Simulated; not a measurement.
# O7Be3HTe, r2SCAN: a self-consistent calculation at fixed positions

Program: an electronic-structure code (development build), plane waves with its own PAW datasets. The cell is a crystal's, with a point defect. It was generated, and needn't be a real material.

## Input

Lengths are in Å, energies in eV and positions fractional. Keys for the starting density, mixing and convergence are left out.

```yaml
crystal:
  lattice:
    - [0.003546, 3.849838, 3.84667]
    - [3.880544, -0.005135, 3.855352]
    - [3.881829, 3.859804, -0.00642]
  atoms:
    - { symbol: O, position: [0.749854, 0.748364, 0.74955] }
    - { symbol: O, position: [0.742606, 0.255367, 0.25734] }
    - { symbol: O, position: [0.746658, 0.261268, 0.746282] }
    - { symbol: O, position: [0.263325, 0.738703, 0.749056] }
    - { symbol: O, position: [0.251953, 0.746095, 0.256696] }
    - { symbol: O, position: [0.74052, 0.749179, 0.252904] }
    - { symbol: O, position: [0.262217, 0.251123, 0.743738] }
    - { symbol: Be, position: [0.62673, 0.626981, 0.630997] }
    - { symbol: Be, position: [0.119359, 0.626431, 0.627602] }
    - { symbol: H, position: [0.630416, 0.619156, 0.12257] }
    - { symbol: Be, position: [0.628589, 0.114141, 0.631586] }
    - { symbol: Te, position: [0.004704, 0.998298, 0.008667] }
kpoints:
  mp_grid: { grid: [4, 4, 4], shift: [0.0, 0.5, 0.5] }
magnetization:
  spin_polarized: false
scf:
  occupations: { method: fermi_dirac }
  lower_state_search: "off"
hamiltonian:
  pseudopotentials: { kind: paw }
  xc: r2scan
basis:
  ecutwfc: 500
```

## Result

- Free energy: -11272.7132 eV per cell, -939.3928 eV per atom (its zero depends on the PAW datasets)
- Energy extrapolated to zero smearing: -11272.6173 eV per cell
- Valence electrons: 65
- k-points at the start of the run: 32
- Spin: not polarised

Electrons near each atom are the smooth valence density's integral over a sphere (radii in Å: O 0.95, Be 1.31, H 0.66, Te 1.40). The spheres may overlap, only waves up to 11 Å⁻¹ are summed, and the values aren't ionic charges.

| Atom | Electrons |
|---|---|
| O 1 | 5.87 |
| O 2 | 5.71 |
| O 3 | 5.80 |
| O 4 | 5.81 |
| O 5 | 5.75 |
| O 6 | 5.68 |
| O 7 | 5.84 |
| Be 8 | 4.40 |
| Be 9 | 4.04 |
| H 10 | 0.39 |
| Be 11 | 4.15 |
| Te 12 | 14.84 |

Long-wave Fourier components of the smooth valence density, as its integral over the cell times exp(-iG·r), in electrons:

| h k l | d, Å | Re | Im |
|---|---|---|---|
| 0 0 1 | 4.468 | 9.23 | 6.46 |
| 0 1 0 | 4.466 | 9.45 | 6.66 |
| 1 1 1 | 4.458 | 10.1 | -7.40 |
| 1 0 0 | 4.453 | 9.03 | 6.20 |
| 0 1 1 | 3.879 | 15.6 | -1.01 |
| 1 0 1 | 3.857 | 15.5 | -1.50 |
| 1 1 0 | 3.854 | 15.7 | -0.12 |
| 1 1 2 | 2.737 | 4.08 | -0.24 |
| 1 2 1 | 2.735 | 4.21 | -0.83 |
| 1 -1 0 | 2.734 | 4.27 | -0.38 |
| 1 0 -1 | 2.733 | 4.24 | 0.51 |
| 0 1 -1 | 2.732 | 4.15 | 1.09 |
| 2 1 1 | 2.721 | 4.18 | -0.86 |
| 0 1 2 | 2.338 | 7.98 | -4.10 |

This state isn't known to be the ground state.
